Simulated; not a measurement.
# ReF6Rb2, PBE: a self-consistent calculation at fixed positions

Program: an electronic-structure code (development build), plane waves with its own PAW datasets. The cell is a known structure type with other elements put in, then strained and with its atoms displaced. It was generated, and needn't be a real material.

## Input

Lengths are in Å, energies in eV and positions fractional. Keys for the starting density, mixing and convergence are left out.

```yaml
crystal:
  lattice:
    - [2.890513, 5.10106, 0.001811]
    - [-2.95213, 5.136635, 0.012561]
    - [-0.008376, 0.006466, 4.724393]
  atoms:
    - { symbol: Re, position: [0.020676, 0.001535, 0.967016] }
    - { symbol: F, position: [0.321128, 0.836602, 0.218492] }
    - { symbol: F, position: [0.831789, 0.294068, 0.241501] }
    - { symbol: F, position: [0.850955, 0.824309, 0.226462] }
    - { symbol: F, position: [0.215565, 0.142616, 0.77023] }
    - { symbol: F, position: [0.173484, 0.666716, 0.772412] }
    - { symbol: F, position: [0.63991, 0.200936, 0.753172] }
    - { symbol: Rb, position: [0.322917, 0.334557, 0.276807] }
    - { symbol: Rb, position: [0.662657, 0.698533, 0.711614] }
kpoints:
  mp_grid: { grid: [4, 4, 4], shift: [0.5, 0.5, 0.5] }
magnetization:
  spin_polarized: false
scf:
  occupations: { method: gaussian, width: 0.1623 }
  lower_state_search: "off"
hamiltonian:
  pseudopotentials: { kind: paw }
  xc: pbe
basis:
  ecutwfc: 420
```

## Result

- Free energy: -22256.5413 eV per cell, -2472.9490 eV per atom (its zero depends on the PAW datasets)
- Energy extrapolated to zero smearing: -22256.4156 eV per cell
- Valence electrons: 75
- k-points at the start of the run: 32
- Spin: not polarised

Electrons near each atom are the smooth valence density's integral over a sphere (radii in Å: Re 1.40, F 0.96, Rb 1.40). The spheres may overlap, only waves up to 11 Å⁻¹ are summed, and the values aren't ionic charges.

| Atom | Electrons |
|---|---|
| Re 1 | 13.84 |
| F 2 | 6.73 |
| F 3 | 6.70 |
| F 4 | 6.68 |
| F 5 | 6.73 |
| F 6 | 6.72 |
| F 7 | 6.66 |
| Rb 8 | 7.49 |
| Rb 9 | 7.49 |

Long-wave Fourier components of the smooth valence density, as its integral over the cell times exp(-iG·r), in electrons:

| h k l | d, Å | Re | Im |
|---|---|---|---|
| 1 1 0 | 5.119 | 11.7 | 0.59 |
| 0 1 0 | 5.101 | 13.5 | -0.10 |
| 1 0 0 | 5.048 | 9.59 | -3.74 |
| 0 0 1 | 4.724 | 12.7 | 2.25 |
| 1 1 1 | 3.476 | 9.50 | -1.74 |
| 0 1 1 | 3.474 | 11.6 | 2.36 |
| 1 1 -1 | 3.467 | 11.6 | -0.75 |
| 0 1 -1 | 3.458 | 9.79 | -0.35 |
| 1 0 -1 | 3.452 | 7.78 | -0.69 |
| 1 0 1 | 3.446 | 13.0 | -5.02 |
| 1 2 0 | 2.962 | 5.39 | -6.10 |
| 2 1 0 | 2.931 | 5.26 | 0.68 |
| 1 -1 0 | 2.921 | 4.92 | -4.11 |
| 2 2 0 | 2.559 | -5.59 | -1.32 |

This state isn't known to be the ground state.
